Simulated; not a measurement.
# Cs2MoCl6, a composed functional: a self-consistent calculation at fixed positions

Program: an electronic-structure code (development build), plane waves with its own PAW datasets. The cell is strained, with displaced atoms. It was generated, and needn't be a real material.

## Input

Lengths are in Å, energies in eV and positions fractional. Keys for the starting density, mixing and convergence are left out.

```yaml
crystal:
  lattice:
    - [-0.115846, 4.886394, 4.852617]
    - [4.801676, -0.0959, 4.832671]
    - [4.868914, 4.933686, -0.163138]
  atoms:
    - { symbol: Cs, position: [0.245882, 0.25283, 0.253296] }
    - { symbol: Cs, position: [0.759317, 0.745494, 0.742038] }
    - { symbol: Mo, position: [0.001863, 0.016615, 0.983727] }
    - { symbol: Cl, position: [0.223201, 0.779161, 0.227548] }
    - { symbol: Cl, position: [0.223385, 0.772802, 0.767237] }
    - { symbol: Cl, position: [0.772286, 0.236189, 0.764598] }
    - { symbol: Cl, position: [0.77786, 0.236102, 0.223882] }
    - { symbol: Cl, position: [0.219695, 0.238308, 0.772856] }
    - { symbol: Cl, position: [0.766183, 0.778648, 0.229335] }
kpoints:
  mp_grid: { grid: [3, 3, 3], shift: [0.0, 0.5, 0.0] }
magnetization:
  spin_polarized: false
scf:
  occupations: { method: fermi_dirac, width: 0.0591 }
  lower_state_search: "off"
hamiltonian:
  pseudopotentials: { kind: paw }
  xc: { exchange: r2scan, correlation: pbesol }
basis:
  ecutwfc: 500
```

## Result

- Free energy: -22900.2798 eV per cell, -2544.4755 eV per atom (its zero depends on the PAW datasets)
- Energy extrapolated to zero smearing: -22900.2063 eV per cell
- Valence electrons: 74
- k-points at the start of the run: 14
- Spin: not polarised

Electrons near each atom are the smooth valence density's integral over a sphere (radii in Å: Cs 1.40, Mo 1.40, Cl 1.28). The spheres may overlap, only waves up to 11 Å⁻¹ are summed, and the values aren't ionic charges.

| Atom | Electrons |
|---|---|
| Cs 1 | 6.71 |
| Cs 2 | 6.71 |
| Mo 3 | 13.17 |
| Cl 4 | 6.35 |
| Cl 5 | 6.37 |
| Cl 6 | 6.39 |
| Cl 7 | 6.38 |
| Cl 8 | 6.43 |
| Cl 9 | 6.34 |

Long-wave Fourier components of the smooth valence density, as the integral over the cell of the density times exp(-iG·r), in electrons:

| h k l | d, Å | Re | Im |
|---|---|---|---|
| 0 0 1 | 5.793 | 15.5 | 1.13 |
| 1 0 0 | 5.721 | 17.5 | -0.01 |
| 0 1 0 | 5.687 | 15.5 | -1.30 |
| 1 1 1 | 5.542 | 15.6 | -0.18 |
| 1 0 1 | 4.956 | 10.6 | 1.27 |
| 1 1 0 | 4.920 | 10.6 | -1.76 |
| 0 1 1 | 4.891 | 10.6 | -1.16 |
| 0 1 -1 | 3.544 | 8.52 | -1.39 |
| 1 0 -1 | 3.535 | 8.79 | -1.51 |
| 1 -1 0 | 3.500 | 8.63 | 0.77 |
| 1 1 2 | 3.463 | 8.31 | 0.40 |
| 2 1 1 | 3.442 | 8.48 | -0.66 |
| 1 2 1 | 3.405 | 8.12 | -0.62 |
| 1 1 -1 | 3.020 | 6.99 | -1.83 |

This state isn't known to be the ground state.
